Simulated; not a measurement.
# Sb4Yb2, a composed functional: a self-consistent calculation at fixed positions

Program: an electronic-structure code (development build), plane waves with its own PAW datasets. The cell is a known structure type with other elements put in, at an estimated volume. It was generated, and needn't be a real material.

## Input

Lengths are in Å, energies in eV and positions fractional. Keys for the starting density, mixing and convergence are left out.

```yaml
crystal:
  lattice:
    - [3.290038, 0.0, 0.0]
    - [1.645019, -2.849135, -7.715793]
    - [1.645019, 2.849135, -7.715793]
  atoms:
    - { symbol: Sb, position: [0.42, 0.58, 0.08], spin: 0.0 }
    - { symbol: Sb, position: [0.92, 0.08, 0.58], spin: 0.0 }
    - { symbol: Sb, position: [0.08, 0.42, 0.92], spin: 0.0 }
    - { symbol: Sb, position: [0.58, 0.92, 0.42], spin: 0.0 }
    - { symbol: Yb, position: [0.0, 0.0, 0.0], spin: 1.0 }
    - { symbol: Yb, position: [0.5, 0.5, 0.5], spin: 1.0 }
kpoints:
  mp_grid: { grid: [6, 4, 4], shift: [0.0, 0.5, 0.5] }
magnetization:
  spin_polarized: true
scf:
  occupations: { method: fermi_dirac }
hamiltonian:
  pseudopotentials: { kind: paw }
  xc: { exchange: pbe, correlation: pbe }
basis:
  ecutwfc: 420
```

## Result

- Free energy: -53527.9011 eV per cell, -8921.3169 eV per atom (its zero depends on the PAW datasets)
- Energy extrapolated to zero smearing: -53527.8009 eV per cell
- Valence electrons: 108
- k-points at the start of the run: 32
- Spin: collinear, with every site's spin moment under 0.01 μB

Electrons near each atom are the smooth valence density's integral over a sphere (radii in Å: Sb 1.40, Yb 1.40). The spheres may overlap, only waves up to 11 Å⁻¹ are summed, and the values aren't ionic charges.

| Atom | Electrons |
|---|---|
| Sb 1 | 13.13 |
| Sb 2 | 13.13 |
| Sb 3 | 13.13 |
| Sb 4 | 13.13 |
| Yb 5 | 22.20 |
| Yb 6 | 22.20 |

Long-wave Fourier components of the smooth valence density, as its integral over the cell times exp(-iG·r), in electrons:

| h k l | d, Å | Re | Im |
|---|---|---|---|
| 0 1 1 | 7.716 | 15.5 | 0.00 |
| 0 2 2 | 3.858 | 19.3 | 0.00 |
| 1 0 1 | 2.849 | 31.8 | 0.00 |
| 1 1 0 | 2.849 | 31.8 | 0.00 |
| 0 1 -1 | 2.849 | -2.14 | 0.00 |
| 1 0 -1 | 2.673 | 30.4 | -27.1 |
| 1 1 2 | 2.673 | 30.4 | -27.1 |
| 1 -1 0 | 2.673 | 30.4 | 27.1 |
| 1 2 1 | 2.673 | 30.4 | 27.1 |
| 0 0 2 | 2.673 | 47.5 | 0.00 |
| 0 2 0 | 2.673 | 47.5 | 0.00 |
| 0 3 3 | 2.572 | 60.1 | 0.00 |
| 1 2 3 | 2.292 | 27.1 | 24.7 |
| 1 -1 -2 | 2.292 | 27.1 | 24.7 |

This state isn't known to be the ground state.
